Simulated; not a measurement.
# Zr6Bi6, r2SCAN: a self-consistent calculation at fixed positions

Program: an electronic-structure code (development build), plane waves with its own PAW datasets. The cell is strained, with displaced atoms. It was generated, and needn't be a real material.

## Input

Lengths are in Å, energies in eV and positions fractional. Keys for the starting density, mixing and convergence are left out.

```yaml
crystal:
  lattice:
    - [3.846945, -0.034929, -0.024095]
    - [1.972227, -5.415193, -0.094286]
    - [0.089467, -0.218767, -14.13163]
  atoms:
    - { symbol: Zr, position: [0.050464, 0.905918, 0.882531] }
    - { symbol: Zr, position: [0.945614, 0.140433, 0.3893] }
    - { symbol: Zr, position: [0.862117, 0.153799, 0.102819] }
    - { symbol: Zr, position: [0.058628, 0.838918, 0.602408] }
    - { symbol: Zr, position: [0.332209, 0.249173, 0.745104] }
    - { symbol: Zr, position: [0.631962, 0.775397, 0.260549] }
    - { symbol: Bi, position: [0.650984, 0.666747, 0.748144] }
    - { symbol: Bi, position: [0.321779, 0.380022, 0.256189] }
    - { symbol: Bi, position: [0.616891, 0.708544, 0.458017] }
    - { symbol: Bi, position: [0.315368, 0.289256, 0.952481] }
    - { symbol: Bi, position: [0.410358, 0.256496, 0.558139] }
    - { symbol: Bi, position: [0.625108, 0.717384, 0.051979] }
kpoints:
  mp_grid: { grid: [5, 4, 2], shift: [0.5, 0.0, 0.5] }
magnetization:
  spin_polarized: false
scf:
  occupations: { method: fermi_dirac }
  lower_state_search: "off"
hamiltonian:
  pseudopotentials: { kind: paw }
  xc: r2scan
basis:
  ecutwfc: 500
```

## Result

- Free energy: -99640.9000 eV per cell, -8303.4083 eV per atom (its zero depends on the PAW datasets)
- Energy extrapolated to zero smearing: -99640.7951 eV per cell
- Valence electrons: 162
- k-points at the start of the run: 20
- Spin: not polarised

Electrons near each atom are the smooth valence density's integral over a sphere (radii in Å: Zr 1.40, Bi 1.40). The spheres may overlap, only waves up to 11 Å⁻¹ are summed, and the values aren't ionic charges.

| Atom | Electrons |
|---|---|
| Zr 1 | 9.96 |
| Zr 2 | 9.97 |
| Zr 3 | 9.96 |
| Zr 4 | 10.08 |
| Zr 5 | 10.06 |
| Zr 6 | 10.01 |
| Bi 7 | 13.18 |
| Bi 8 | 13.16 |
| Bi 9 | 13.14 |
| Bi 10 | 13.11 |
| Bi 11 | 13.16 |
| Bi 12 | 13.02 |

Long-wave Fourier components of the smooth valence density, as its integral over the cell times exp(-iG·r), in electrons:

| h k l | d, Å | Re | Im |
|---|---|---|---|
| 0 0 1 | 14.126 | -2.15 | 1.39 |
| 0 0 2 | 7.063 | 4.16 | -0.69 |
| 0 1 0 | 5.395 | 1.86 | 0.00 |
| 0 1 1 | 5.092 | -2.81 | -0.15 |
| 0 1 -1 | 4.989 | 2.92 | -6.08 |
| 0 0 3 | 4.709 | 3.54 | 0.67 |
| 0 1 2 | 4.352 | 10.3 | 0.00 |
| 0 1 -2 | 4.226 | 8.19 | -3.32 |
| 1 1 0 | 3.644 | -14.7 | -0.50 |
| 1 0 0 | 3.603 | -18.5 | 0.58 |
| 0 1 3 | 3.603 | 8.48 | -2.59 |
| 1 1 1 | 3.547 | -6.81 | -3.89 |
| 0 0 4 | 3.531 | 18.4 | -7.19 |
| 1 1 -1 | 3.510 | 4.25 | 1.20 |

This state isn't known to be the ground state.
